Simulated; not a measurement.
# Sr2Cu3S2O2, r2SCAN: a self-consistent calculation at fixed positions

Program: an electronic-structure code (development build), plane waves with its own PAW datasets. The cell is strained, with displaced atoms. It was generated, and needn't be a real material.

## Input

Lengths are in Å, energies in eV and positions fractional. Keys for the starting density, mixing and convergence are left out.

```yaml
crystal:
  lattice:
    - [-0.033596, 3.851163, 0.046292]
    - [3.825084, -0.033596, 0.025216]
    - [1.83715, 1.801217, -8.814391]
  atoms:
    - { symbol: Sr, position: [0.634947, 0.624782, 0.820115] }
    - { symbol: Sr, position: [0.370584, 0.39881, 0.193331] }
    - { symbol: Cu, position: [0.995503, 0.035728, 0.015135] }
    - { symbol: S, position: [0.189151, 0.171155, 0.645018] }
    - { symbol: S, position: [0.859154, 0.78814, 0.347645] }
    - { symbol: Cu, position: [0.242126, 0.730773, 0.525428] }
    - { symbol: Cu, position: [0.709135, 0.238138, 0.501375] }
    - { symbol: O, position: [0.986154, 0.469054, 0.004557] }
    - { symbol: O, position: [0.463356, 0.999285, 0.990079] }
kpoints:
  mp_grid: { grid: [5, 5, 2], shift: [0.0, 0.0, 0.0] }
magnetization:
  spin_polarized: false
scf:
  occupations: { method: fermi_dirac }
  lower_state_search: "off"
hamiltonian:
  pseudopotentials: { kind: paw }
  xc: r2scan
total_charge: 2
basis:
  ecutwfc: 500
```

## Result

- Free energy: -29982.3396 eV per cell, -3331.3711 eV per atom (its zero depends on the PAW datasets)
- Energy extrapolated to zero smearing: -29982.2596 eV per cell
- Valence electrons: 99
- k-points at the start of the run: 26
- Spin: not polarised

Electrons near each atom are the smooth valence density's integral over a sphere (radii in Å: Sr 1.40, Cu 1.40, S 1.32, O 0.95). The spheres may overlap, only waves up to 11 Å⁻¹ are summed, and the values aren't ionic charges.

| Atom | Electrons |
|---|---|
| Sr 1 | 8.12 |
| Sr 2 | 8.03 |
| Cu 3 | 19.68 |
| S 4 | 5.52 |
| S 5 | 5.34 |
| Cu 6 | 18.80 |
| Cu 7 | 18.73 |
| O 8 | 5.78 |
| O 9 | 5.68 |

Long-wave Fourier components of the smooth valence density, as its integral over the cell times exp(-iG·r), in electrons:

| h k l | d, Å | Re | Im |
|---|---|---|---|
| 0 0 1 | 8.848 | -6.05 | 1.09 |
| 0 0 2 | 4.424 | 47.3 | -7.54 |
| 1 0 0 | 3.781 | 8.15 | -1.18 |
| 0 1 0 | 3.749 | 8.23 | -3.52 |
| 1 0 1 | 3.743 | 13.1 | -1.57 |
| 0 1 1 | 3.728 | 6.56 | -3.68 |
| 1 0 -1 | 3.260 | 14.1 | 2.94 |
| 0 1 -1 | 3.229 | 15.2 | -3.42 |
| 0 1 2 | 3.189 | 12.3 | -7.40 |
| 1 0 2 | 3.189 | 1.17 | -3.14 |
| 0 0 3 | 2.949 | -8.39 | 4.89 |
| 1 -1 0 | 2.738 | -10.2 | 0.66 |
| 1 1 1 | 2.689 | -10.1 | -11.8 |
| 1 0 -2 | 2.638 | 24.8 | 3.49 |

This state isn't known to be the ground state.
